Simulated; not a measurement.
# Cd6Si2O7, PBE: a self-consistent calculation at fixed positions

Program: an electronic-structure code (development build), plane waves with its own PAW datasets. The cell is a known structure type with other elements put in, then strained and with its atoms displaced. It was generated, and needn't be a real material.

## Input

Lengths are in Å, energies in eV and positions fractional. Keys for the starting density, mixing and convergence are left out.

```yaml
crystal:
  lattice:
    - [5.996043, 3.738656, -0.005959]
    - [5.959082, -3.68207, 0.048549]
    - [2.235668, 0.050187, -5.422521]
  atoms:
    - { symbol: Cd, position: [0.113493, 0.11545, 0.947707] }
    - { symbol: Cd, position: [0.888746, 0.885488, 0.044014] }
    - { symbol: Cd, position: [0.355049, 0.873044, 0.427083] }
    - { symbol: Cd, position: [0.127441, 0.640645, 0.580238] }
    - { symbol: Cd, position: [0.64417, 0.1233, 0.579136] }
    - { symbol: Cd, position: [0.86853, 0.360016, 0.41887] }
    - { symbol: Si, position: [0.651187, 0.645239, 0.900892] }
    - { symbol: Si, position: [0.351359, 0.342895, 0.113826] }
    - { symbol: O, position: [0.299152, 0.30816, 0.886501] }
    - { symbol: O, position: [0.699325, 0.70102, 0.111077] }
    - { symbol: O, position: [0.477958, 0.143812, 0.270544] }
    - { symbol: O, position: [0.862604, 0.512326, 0.727411] }
    - { symbol: O, position: [0.520166, 0.849865, 0.737428] }
    - { symbol: O, position: [0.149221, 0.474258, 0.272274] }
    - { symbol: O, position: [0.499145, 0.498325, 0.999544] }
kpoints:
  mp_grid: { grid: [3, 3, 4], shift: [0.5, 0.5, 0.5] }
magnetization:
  spin_polarized: false
scf:
  occupations: { method: fermi_dirac }
  lower_state_search: "off"
hamiltonian:
  pseudopotentials: { kind: paw }
  xc: pbe
basis:
  ecutwfc: 420
```

## Result

- Free energy: -54773.6224 eV per cell, -3651.5748 eV per atom (its zero depends on the PAW datasets)
- Energy extrapolated to zero smearing: -54773.6199 eV per cell
- Valence electrons: 170
- k-points at the start of the run: 18
- Spin: not polarised

Electrons near each atom are the smooth valence density's integral over a sphere (radii in Å: Cd 1.40, Si 1.40, O 0.95). The spheres may overlap, only waves up to 11 Å⁻¹ are summed, and the values aren't ionic charges.

| Atom | Electrons |
|---|---|
| Cd 1 | 18.71 |
| Cd 2 | 18.74 |
| Cd 3 | 18.70 |
| Cd 4 | 18.71 |
| Cd 5 | 18.69 |
| Cd 6 | 18.70 |
| Si 7 | 8.05 |
| Si 8 | 8.55 |
| O 9 | 5.80 |
| O 10 | 5.83 |
| O 11 | 5.90 |
| O 12 | 5.83 |
| O 13 | 5.85 |
| O 14 | 5.90 |
| O 15 | 5.93 |

Long-wave Fourier components of the smooth valence density, as its integral over the cell times exp(-iG·r), in electrons:

| h k l | d, Å | Re | Im |
|---|---|---|---|
| 1 0 0 | 6.173 | 13.1 | -0.31 |
| 0 1 0 | 6.154 | 12.3 | -0.16 |
| 1 1 0 | 5.534 | -6.70 | 0.09 |
| 0 0 1 | 5.430 | -12.7 | 1.31 |
| 1 1 1 | 4.913 | -11.1 | 0.40 |
| 1 0 1 | 4.620 | 13.2 | 0.89 |
| 0 1 1 | 4.542 | 11.4 | 0.72 |
| 0 1 -1 | 3.722 | 11.6 | -0.78 |
| 1 -1 0 | 3.710 | -22.3 | 0.39 |
| 1 0 -1 | 3.690 | 10.7 | -0.40 |
| 2 1 1 | 3.393 | -5.43 | -1.44 |
| 1 2 1 | 3.356 | -5.68 | -0.35 |
| 2 1 0 | 3.308 | -2.32 | 0.41 |
| 1 1 -1 | 3.302 | 4.67 | 0.19 |

This state isn't known to be the ground state.
